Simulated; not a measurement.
# Co3Cl6Mo4Te8, r2SCAN: a self-consistent calculation at fixed positions

Program: an electronic-structure code (development build), plane waves with its own PAW datasets. The cell is a stack of two films. It was generated, and needn't be a real material.

## Input

Lengths are in Å, energies in eV and positions fractional. Keys for the starting density, mixing and convergence are left out.

```yaml
crystal:
  lattice:
    - [6.217832, 0.027872, -0.036954]
    - [-0.499646, 3.454956, -0.018787]
    - [-0.143759, -0.153071, 24.077062]
  atoms:
    - { symbol: Co, position: [0.553572, 0.685162, 0.095944] }
    - { symbol: Co, position: [0.644202, 0.188791, 0.215955] }
    - { symbol: Co, position: [0.711085, 0.770347, 0.342488] }
    - { symbol: Cl, position: [0.273296, 0.571856, 0.026586] }
    - { symbol: Cl, position: [0.344654, 0.087843, 0.142507] }
    - { symbol: Cl, position: [0.470287, 0.627686, 0.274435] }
    - { symbol: Cl, position: [0.713258, 0.284776, 0.050381] }
    - { symbol: Cl, position: [0.860063, 0.817516, 0.170908] }
    - { symbol: Cl, position: [0.937985, 0.348631, 0.299748] }
    - { symbol: Mo, position: [0.976247, 0.431696, 0.529048] }
    - { symbol: Mo, position: [0.931676, 0.923395, 0.824446] }
    - { symbol: Mo, position: [0.314911, 0.973421, 0.532891] }
    - { symbol: Mo, position: [0.518626, 0.380391, 0.837131] }
    - { symbol: Te, position: [0.700259, 0.890661, 0.591041] }
    - { symbol: Te, position: [0.139405, 0.442683, 0.886129] }
    - { symbol: Te, position: [0.744053, 0.414735, 0.743539] }
    - { symbol: Te, position: [0.049458, 0.881566, 0.446151] }
    - { symbol: Te, position: [0.263946, 0.869427, 0.772108] }
    - { symbol: Te, position: [0.584505, 0.417421, 0.472064] }
    - { symbol: Te, position: [0.230214, 0.413809, 0.623894] }
    - { symbol: Te, position: [0.624507, 0.93454, 0.920668] }
kpoints:
  mp_grid: { grid: [3, 5, 1], shift: [0.5, 0.0, 0.5] }
magnetization:
  spin_polarized: false
scf:
  occupations: { method: fermi_dirac }
  lower_state_search: "off"
hamiltonian:
  pseudopotentials: { kind: paw }
  xc: r2scan
basis:
  ecutwfc: 500
```

## Result

- Free energy: -97726.8806 eV per cell, -4653.6610 eV per atom (its zero depends on the PAW datasets)
- Energy extrapolated to zero smearing: -97726.5930 eV per cell
- Valence electrons: 277
- k-points at the start of the run: 8
- Spin: not polarised

Electrons near each atom are the smooth valence density's integral over a sphere (radii in Å: Co 1.39, Cl 1.28, Mo 1.40, Te 1.40). The spheres may overlap, only waves up to 11 Å⁻¹ are summed, and the values aren't ionic charges.

| Atom | Electrons |
|---|---|
| Co 1 | 16.47 |
| Co 2 | 16.16 |
| Co 3 | 16.17 |
| Cl 4 | 6.13 |
| Cl 5 | 6.19 |
| Cl 6 | 6.25 |
| Cl 7 | 6.27 |
| Cl 8 | 6.20 |
| Cl 9 | 6.18 |
| Mo 10 | 12.79 |
| Mo 11 | 12.83 |
| Mo 12 | 12.76 |
| Mo 13 | 12.71 |
| Te 14 | 14.16 |
| Te 15 | 14.32 |
| Te 16 | 14.16 |
| Te 17 | 14.28 |
| Te 18 | 14.33 |
| Te 19 | 14.19 |
| Te 20 | 14.13 |
| Te 21 | 14.10 |

Long-wave Fourier components of the smooth valence density, as its integral over the cell times exp(-iG·r), in electrons:

| h k l | d, Å | Re | Im |
|---|---|---|---|
| 0 0 1 | 24.074 | -15.3 | 22.2 |
| 0 0 2 | 12.037 | 3.17 | 9.58 |
| 0 0 3 | 8.025 | -57.8 | 10.4 |
| 1 0 0 | 6.157 | -27.9 | 31.6 |
| 0 0 4 | 6.019 | -2.90 | -35.4 |
| 1 0 -1 | 5.985 | -53.8 | -15.3 |
| 1 0 1 | 5.946 | 6.38 | 20.3 |
| 1 0 -2 | 5.512 | 10.9 | -37.0 |
| 1 0 2 | 5.452 | -4.12 | 0.43 |
| 1 0 -3 | 4.917 | -0.96 | 8.01 |
| 1 0 3 | 4.853 | -1.12 | 9.19 |
| 0 0 5 | 4.815 | -9.85 | -1.16 |
| 1 0 -4 | 4.333 | 3.19 | -2.31 |
| 1 0 4 | 4.275 | 2.14 | 5.91 |

This state isn't known to be the ground state.
